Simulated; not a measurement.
# Pb3Yb, PBEsol with spin-orbit coupling: a self-consistent calculation at fixed positions

Program: an electronic-structure code (development build), plane waves with its own PAW datasets. The cell is strained, with displaced atoms. It was generated, and needn't be a real material.

## Input

Lengths are in Å, energies in eV and positions fractional. Keys for the starting density, mixing and convergence are left out.

```yaml
crystal:
  lattice:
    - [4.960757, -0.117492, 0.059315]
    - [-0.117492, 4.626538, -0.037587]
    - [0.059315, -0.037587, 4.642466]
  atoms:
    - { symbol: Pb, position: [0.022614, 0.537257, 0.530531] }
    - { symbol: Pb, position: [0.510696, 0.967739, 0.506479] }
    - { symbol: Pb, position: [0.510813, 0.528383, 0.975385] }
    - { symbol: Yb, position: [0.991906, 0.991259, 0.965666] }
kpoints:
  mp_grid: { grid: [4, 4, 4], shift: [0.0, 0.0, 0.5] }
magnetization:
  noncollinear: true
  spin_orbit: true
scf:
  occupations: { method: methfessel_paxton, width: 0.0716 }
hamiltonian:
  pseudopotentials: { kind: paw_fr }
  xc: pbesol
basis:
  ecutwfc: 420
```

## Result

- Free energy: -49071.1554 eV per cell, -12267.7889 eV per atom (its zero depends on the PAW datasets)
- Energy extrapolated to zero smearing: -49071.1558 eV per cell
- Valence electrons: 66
- k-points at the start of the run: 32
- Spin: spinor wavefunctions, with every site's spin moment under 0.01 μB

Electrons near each atom are the smooth valence density's integral over a sphere (radii in Å: Pb 1.40, Yb 1.40). The spheres may overlap, only waves up to 11 Å⁻¹ are summed, and the values aren't ionic charges.

| Atom | Electrons |
|---|---|
| Pb 1 | 12.19 |
| Pb 2 | 12.17 |
| Pb 3 | 12.16 |
| Yb 4 | 22.07 |

Long-wave Fourier components of the smooth valence density, as its integral over the cell times exp(-iG·r), in electrons:

| h k l | d, Å | Re | Im |
|---|---|---|---|
| 1 0 0 | 4.955 | 9.44 | 0.97 |
| 0 0 1 | 4.641 | 9.05 | 8.33 |
| 0 1 0 | 4.622 | 9.63 | 7.49 |
| 1 -1 0 | 3.465 | 9.39 | 2.35 |
| 1 0 1 | 3.429 | 8.89 | 5.83 |
| 1 0 -1 | 3.347 | 9.00 | -1.68 |
| 1 1 0 | 3.301 | 9.28 | 1.79 |
| 0 1 -1 | 3.300 | 9.48 | -2.41 |
| 0 1 1 | 3.250 | 7.70 | 0.19 |
| 1 -1 1 | 2.815 | 35.8 | 2.33 |
| 1 -1 -1 | 2.740 | 34.9 | -3.34 |
| 1 1 1 | 2.696 | 33.3 | 1.33 |
| 1 1 -1 | 2.683 | 34.2 | -4.29 |
| 2 0 0 | 2.478 | 31.9 | -1.81 |

This state isn't known to be the ground state.
